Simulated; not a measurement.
# N8Be4Si4, a composed functional: a self-consistent calculation at fixed positions

Program: an electronic-structure code (development build), plane waves with its own PAW datasets. The cell is strained, with displaced atoms. It was generated, and needn't be a real material.

## Input

Lengths are in Å, energies in eV and positions fractional. Keys for the starting density, mixing and convergence are left out.

```yaml
crystal:
  lattice:
    - [4.98676, -0.005258, 0.074492]
    - [-0.006071, 6.014199, 0.097455]
    - [0.069957, 0.07926, 4.683686]
  atoms:
    - { symbol: "N", position: [0.099706, 0.130066, 0.377169] }
    - { symbol: "N", position: [0.895101, 0.88562, 0.873273] }
    - { symbol: "N", position: [0.401967, 0.620762, 0.870123] }
    - { symbol: "N", position: [0.590212, 0.345458, 0.421225] }
    - { symbol: Be, position: [0.070578, 0.638294, 0.996736] }
    - { symbol: Be, position: [0.910373, 0.361966, 0.507097] }
    - { symbol: Be, position: [0.387856, 0.111828, 0.494816] }
    - { symbol: Be, position: [0.600807, 0.861733, 0.975665] }
    - { symbol: "N", position: [0.057161, 0.611649, 0.353734] }
    - { symbol: "N", position: [0.917653, 0.366425, 0.864693] }
    - { symbol: "N", position: [0.408868, 0.126062, 0.873079] }
    - { symbol: "N", position: [0.593368, 0.834248, 0.36906] }
    - { symbol: Si, position: [0.082495, 0.124105, 0.990935] }
    - { symbol: Si, position: [0.925057, 0.876098, 0.47102] }
    - { symbol: Si, position: [0.379812, 0.603742, 0.459066] }
    - { symbol: Si, position: [0.618847, 0.368381, 0.983228] }
kpoints:
  mp_grid: { grid: [4, 3, 4], shift: [0.0, 0.0, 0.5] }
magnetization:
  spin_polarized: false
scf:
  occupations: { method: fermi_dirac }
  lower_state_search: "off"
hamiltonian:
  pseudopotentials: { kind: paw }
  xc: { exchange: r2scan, correlation: pbesol }
basis:
  ecutwfc: 500
```

## Result

- Free energy: -6047.2070 eV per cell, -377.9504 eV per atom (its zero depends on the PAW datasets)
- Energy extrapolated to zero smearing: -6047.2070 eV per cell
- Valence electrons: 64
- k-points at the start of the run: 24
- Spin: not polarised

Electrons near each atom are the smooth valence density's integral over a sphere (radii in Å: N 1.02, Be 1.31, Si 1.40). The spheres may overlap, only waves up to 11 Å⁻¹ are summed, and the values aren't ionic charges.

| Atom | Electrons |
|---|---|
| N 1 | 5.33 |
| N 2 | 5.29 |
| N 3 | 5.10 |
| N 4 | 5.13 |
| Be 5 | 3.23 |
| Be 6 | 3.64 |
| Be 7 | 3.51 |
| Be 8 | 3.44 |
| N 9 | 5.35 |
| N 10 | 5.47 |
| N 11 | 5.25 |
| N 12 | 5.23 |
| Si 13 | 5.38 |
| Si 14 | 5.00 |
| Si 15 | 4.98 |
| Si 16 | 4.98 |

Long-wave Fourier components of the smooth valence density, as the integral over the cell of the density times exp(-iG·r), in electrons:

| h k l | d, Å | Re | Im |
|---|---|---|---|
| 0 1 0 | 6.012 | -0.33 | -0.92 |
| 1 0 0 | 4.985 | 1.02 | 0.59 |
| 0 0 1 | 4.680 | -0.50 | 0.61 |
| 1 -1 0 | 3.843 | 2.22 | 0.29 |
| 1 1 0 | 3.832 | 0.56 | -0.36 |
| 0 1 1 | 3.754 | 2.87 | -0.66 |
| 0 1 -1 | 3.635 | -0.98 | -1.05 |
| 1 0 1 | 3.464 | 0.19 | -1.40 |
| 1 0 -1 | 3.362 | 0.88 | 0.75 |
| 1 1 1 | 3.031 | -0.36 | 1.60 |
| 0 2 0 | 3.006 | -2.48 | -0.67 |
| 1 -1 1 | 2.973 | -0.79 | 0.75 |
| 1 -1 -1 | 2.967 | -0.35 | 1.07 |
| 1 1 -1 | 2.903 | 0.24 | -1.57 |

This state isn't known to be the ground state.
